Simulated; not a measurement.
# NdSn3, PBE: a self-consistent calculation at fixed positions

Program: an electronic-structure code (development build), plane waves with its own PAW datasets. The cell is strained, with displaced atoms. It was generated, and needn't be a real material.

## Input

Lengths are in Å, energies in eV and positions fractional. Keys for the starting density, mixing and convergence are left out.

```yaml
crystal:
  lattice:
    - [4.562267, -0.023861, -0.038179]
    - [-0.023861, 4.606876, 0.019378]
    - [-0.038179, 0.019378, 4.652437]
  atoms:
    - { symbol: Nd, position: [0.002264, 0.085375, 0.072541], spin: 3.0 }
    - { symbol: Sn, position: [0.944265, 0.502662, 0.513869] }
    - { symbol: Sn, position: [0.49082, 0.999055, 0.507697] }
    - { symbol: Sn, position: [0.511406, 0.526968, 0.027298] }
kpoints:
  mp_grid: { grid: [4, 4, 4], shift: [0.5, 0.0, 0.5] }
magnetization:
  spin_polarized: true
scf:
  occupations: { method: fermi_dirac }
hamiltonian:
  pseudopotentials: { kind: paw }
  xc: pbe
basis:
  ecutwfc: 420
```

## Result

- Free energy: -25404.8381 eV per cell, -6351.2095 eV per atom (its zero depends on the PAW datasets)
- Energy extrapolated to zero smearing: -25404.7579 eV per cell
- Valence electrons: 56
- k-points at the start of the run: 32
- Spin: collinear
- Total spin moment of the cell: about 3.4 μB

Electrons near each atom are the smooth valence density's integral over a sphere (radii in Å: Nd 1.40, Sn 1.40). The spheres may overlap, only waves up to 11 Å⁻¹ are summed, and the values aren't ionic charges. The spin moments are the program's own, from other spheres that don't overlap.

| Atom | Electrons | Spin moment, μB |
|---|---|---|
| Nd 1 | 11.75 | 3.24 |
| Sn 2 | 12.35 | 0.00 |
| Sn 3 | 12.32 | 0.00 |
| Sn 4 | 12.33 | 0.00 |

Long-wave Fourier components of the smooth valence density, as the integral over the cell of the density times exp(-iG·r), in electrons:

| h k l | d, Å | Re | Im |
|---|---|---|---|
| 0 0 1 | 4.652 | -2.07 | -4.77 |
| 0 1 0 | 4.607 | -2.21 | -3.00 |
| 1 0 0 | 4.562 | -1.59 | 3.68 |
| 0 1 1 | 3.287 | -4.42 | -3.75 |
| 1 0 -1 | 3.284 | -1.39 | -0.50 |
| 0 1 -1 | 3.260 | -1.54 | -0.46 |
| 1 -1 0 | 3.258 | -1.96 | 0.91 |
| 1 0 1 | 3.230 | -1.76 | -3.35 |
| 1 1 0 | 3.225 | -2.36 | -9.22 |
| 1 -1 -1 | 2.691 | 24.1 | 10.6 |
| 1 1 -1 | 2.658 | 26.6 | 2.75 |
| 1 -1 1 | 2.647 | 26.9 | 1.86 |
| 1 1 1 | 2.643 | 23.8 | -5.67 |
| 0 0 2 | 2.326 | 21.1 | -7.30 |

This state isn't known to be the ground state. An open f shell has many self-consistent states, and a run often ends in a higher one.
